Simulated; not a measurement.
# S2Si2Hf2, r2SCAN +U: a self-consistent calculation at fixed positions

Program: an electronic-structure code (development build), plane waves with its own PAW datasets. The cell is a known structure type with other elements put in, at an estimated volume. It was generated, and needn't be a real material.

## Input

Lengths are in Å, energies in eV and positions fractional. Keys for the starting density, mixing and convergence are left out.

```yaml
crystal:
  lattice:
    - [3.601926, 0.0, 0.0]
    - [0.0, 3.601926, 0.0]
    - [0.0, 0.0, 8.00428]
  atoms:
    - { symbol: S, position: [0.0, 0.5, 0.618] }
    - { symbol: S, position: [0.5, 0.0, 0.382] }
    - { symbol: Si, position: [0.0, 0.0, 0.0] }
    - { symbol: Si, position: [0.5, 0.5, 0.0] }
    - { symbol: Hf, position: [0.0, 0.5, 0.267] }
    - { symbol: Hf, position: [0.5, 0.0, 0.733] }
kpoints:
  mp_grid: { grid: [5, 5, 3], shift: [0.5, 0.5, 0.5] }
magnetization:
  spin_polarized: false
scf:
  occupations: { method: fermi_dirac }
  lower_state_search: "off"
hamiltonian:
  pseudopotentials: { kind: paw }
  xc: r2scan
  hubbard:
    projectors: all-electron-ortho-atomic
    sites: [{ species: Hf, l: d, u_eff: 7.54 }]
basis:
  ecutwfc: 500
```

## Result

- Free energy: -34548.3077 eV per cell, -5758.0513 eV per atom (its zero depends on the PAW datasets)
- Energy extrapolated to zero smearing: -34548.2762 eV per cell
- Valence electrons: 72
- k-points at the start of the run: 12
- Spin: not polarised

Electrons near each atom are the smooth valence density's integral over a sphere (radii in Å: S 1.32, Si 1.40, Hf 1.40). The spheres may overlap, only waves up to 11 Å⁻¹ are summed, and the values aren't ionic charges.

| Atom | Electrons |
|---|---|
| S 1 | 5.59 |
| S 2 | 5.59 |
| Si 3 | 3.68 |
| Si 4 | 3.68 |
| Hf 5 | 23.75 |
| Hf 6 | 23.75 |

Eigenvalues of the Hubbard occupation matrices (for one spin):

- Hf 5 5d: 0.20 0.20 0.26 0.32 0.32
- Hf 6 5d: 0.20 0.20 0.26 0.32 0.32

Long-wave Fourier components of the smooth valence density, as its integral over the cell times exp(-iG·r), in electrons:

| h k l | d, Å | Re | Im |
|---|---|---|---|
| 0 0 1 | 8.004 | -6.25 | 0.00 |
| 0 0 2 | 4.002 | -34.7 | 0.00 |
| 0 1 1 | 3.285 | 0.00 | 32.1 |
| 0 1 -1 | 3.285 | 0.00 | -32.1 |
| 1 0 1 | 3.285 | 0.00 | -32.1 |
| 1 0 -1 | 3.285 | 0.00 | 32.1 |
| 0 1 2 | 2.677 | 0.00 | -2.32 |
| 0 1 -2 | 2.677 | 0.00 | 2.32 |
| 1 0 2 | 2.677 | 0.00 | 2.32 |
| 1 0 -2 | 2.677 | 0.00 | -2.32 |
| 0 0 3 | 2.668 | 13.8 | 0.00 |
| 1 1 0 | 2.547 | -33.3 | 0.00 |
| 1 -1 0 | 2.547 | -33.3 | 0.00 |
| 1 1 1 | 2.427 | 6.64 | 0.00 |

This state isn't known to be the ground state.
